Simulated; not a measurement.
# LaHg2, a composed functional: a self-consistent calculation at fixed positions

Program: an electronic-structure code (development build), plane waves with its own PAW datasets. The cell is a known structure type with other elements put in, at an estimated volume. It was generated, and needn't be a real material.

## Input

Lengths are in Å, energies in eV and positions fractional. Keys for the starting density, mixing and convergence are left out.

```yaml
crystal:
  lattice:
    - [2.00679, 3.475858, 0.0]
    - [-2.00679, 3.475858, 0.0]
    - [0.0, 0.0, 6.235383]
  atoms:
    - { symbol: La, position: [0.0, 0.0, 0.0] }
    - { symbol: Hg, position: [0.33333, 0.33334, 0.25] }
    - { symbol: Hg, position: [0.66667, 0.66666, 0.75] }
kpoints:
  mp_grid: { grid: [5, 5, 3], shift: [0.0, 0.0, 0.5] }
magnetization:
  spin_polarized: false
scf:
  occupations: { method: fermi_dirac, width: 0.0305 }
  lower_state_search: "off"
hamiltonian:
  pseudopotentials: { kind: paw }
  xc: { exchange: r2scan, correlation: pbe }
basis:
  ecutwfc: 500
```

## Result

- Free energy: -33914.3112 eV per cell, -11304.7704 eV per atom (its zero depends on the PAW datasets)
- Energy extrapolated to zero smearing: -33914.3086 eV per cell
- Valence electrons: 51
- k-points at the start of the run: 12
- Spin: not polarised

Electrons near each atom are the smooth valence density's integral over a sphere (radii in Å: La 1.40, Hg 1.40). The spheres may overlap, only waves up to 11 Å⁻¹ are summed, and the values aren't ionic charges.

| Atom | Electrons |
|---|---|
| La 1 | 8.51 |
| Hg 2 | 18.77 |
| Hg 3 | 18.77 |

Long-wave Fourier components of the smooth valence density, as its integral over the cell times exp(-iG·r), in electrons:

| h k l | d, Å | Re | Im |
|---|---|---|---|
| 0 0 1 | 6.235 | 8.40 | 0.00 |
| 1 1 0 | 3.476 | -9.01 | 0.00 |
| 0 1 0 | 3.476 | -9.01 | 0.00 |
| 1 0 0 | 3.476 | -9.01 | 0.00 |
| 0 0 2 | 3.118 | -21.5 | 0.00 |
| 1 1 1 | 3.036 | 25.8 | 0.00 |
| 1 1 -1 | 3.036 | -17.8 | 0.00 |
| 0 1 1 | 3.036 | -17.8 | 0.00 |
| 0 1 -1 | 3.036 | 25.8 | 0.00 |
| 1 0 1 | 3.036 | -17.8 | 0.00 |
| 1 0 -1 | 3.036 | 25.8 | 0.00 |
| 0 1 2 | 2.321 | 11.7 | 0.00 |
| 0 1 -2 | 2.321 | 12.2 | 0.00 |
| 1 0 2 | 2.321 | 11.7 | 0.00 |

This state isn't known to be the ground state.
